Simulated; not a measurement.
# Pb3Lu, a composed functional: a self-consistent calculation at fixed positions

Program: an electronic-structure code (development build), plane waves with its own PAW datasets. The cell is disordered. It was generated, and needn't be a real material.

## Input

Lengths are in Å, energies in eV and positions fractional. Keys for the starting density, mixing and convergence are left out.

```yaml
crystal:
  lattice:
    - [4.534109, 0.711586, -0.738381]
    - [0.173978, 4.731947, 0.562516]
    - [0.078404, 0.509203, 5.489271]
  atoms:
    - { symbol: Pb, position: [0.025276, 0.809638, 0.113486] }
    - { symbol: Pb, position: [0.422478, 0.206851, 0.229183] }
    - { symbol: Pb, position: [0.977996, 0.184121, 0.562618] }
    - { symbol: Lu, position: [0.437543, 0.589855, 0.683424] }
kpoints:
  mp_grid: { grid: [4, 4, 4], shift: [0.5, 0.0, 0.5] }
magnetization:
  spin_polarized: false
scf:
  occupations: { method: fermi_dirac }
  lower_state_search: "off"
hamiltonian:
  pseudopotentials: { kind: paw }
  xc: { exchange: { b88: 0.41, rpw86: 0.59 }, correlation: pbe }
basis:
  ecutwfc: 420
```

## Result

- Free energy: -50708.9410 eV per cell, -12677.2353 eV per atom (its zero depends on the PAW datasets)
- Energy extrapolated to zero smearing: -50708.9034 eV per cell
- Valence electrons: 67
- k-points at the start of the run: 32
- Spin: not polarised

Electrons near each atom are the smooth valence density's integral over a sphere (radii in Å: Pb 1.40, Lu 1.40). The spheres may overlap, only waves up to 11 Å⁻¹ are summed, and the values aren't ionic charges.

| Atom | Electrons |
|---|---|
| Pb 1 | 12.10 |
| Pb 2 | 12.20 |
| Pb 3 | 12.21 |
| Lu 4 | 22.78 |

Long-wave Fourier components of the smooth valence density, as its integral over the cell times exp(-iG·r), in electrons:

| h k l | d, Å | Re | Im |
|---|---|---|---|
| 0 0 1 | 5.311 | -9.19 | 5.62 |
| 0 1 0 | 4.566 | -6.69 | 1.18 |
| 1 0 0 | 4.514 | -7.66 | -12.9 |
| 0 1 1 | 3.957 | -3.34 | -9.18 |
| 1 0 -1 | 3.774 | 3.52 | 10.7 |
| 1 1 0 | 3.594 | 21.6 | 3.32 |
| 1 0 1 | 3.180 | 5.62 | -9.65 |
| 0 1 -1 | 3.116 | 14.0 | 23.5 |
| 1 1 1 | 3.048 | 6.54 | 32.6 |
| 1 -1 0 | 2.928 | 14.8 | 6.48 |
| 1 1 -1 | 2.910 | -22.4 | -6.85 |
| 1 -1 -1 | 2.908 | 22.5 | -25.2 |
| 0 0 2 | 2.655 | -11.3 | -24.5 |
| 0 1 2 | 2.576 | 15.6 | 2.27 |

This state isn't known to be the ground state.
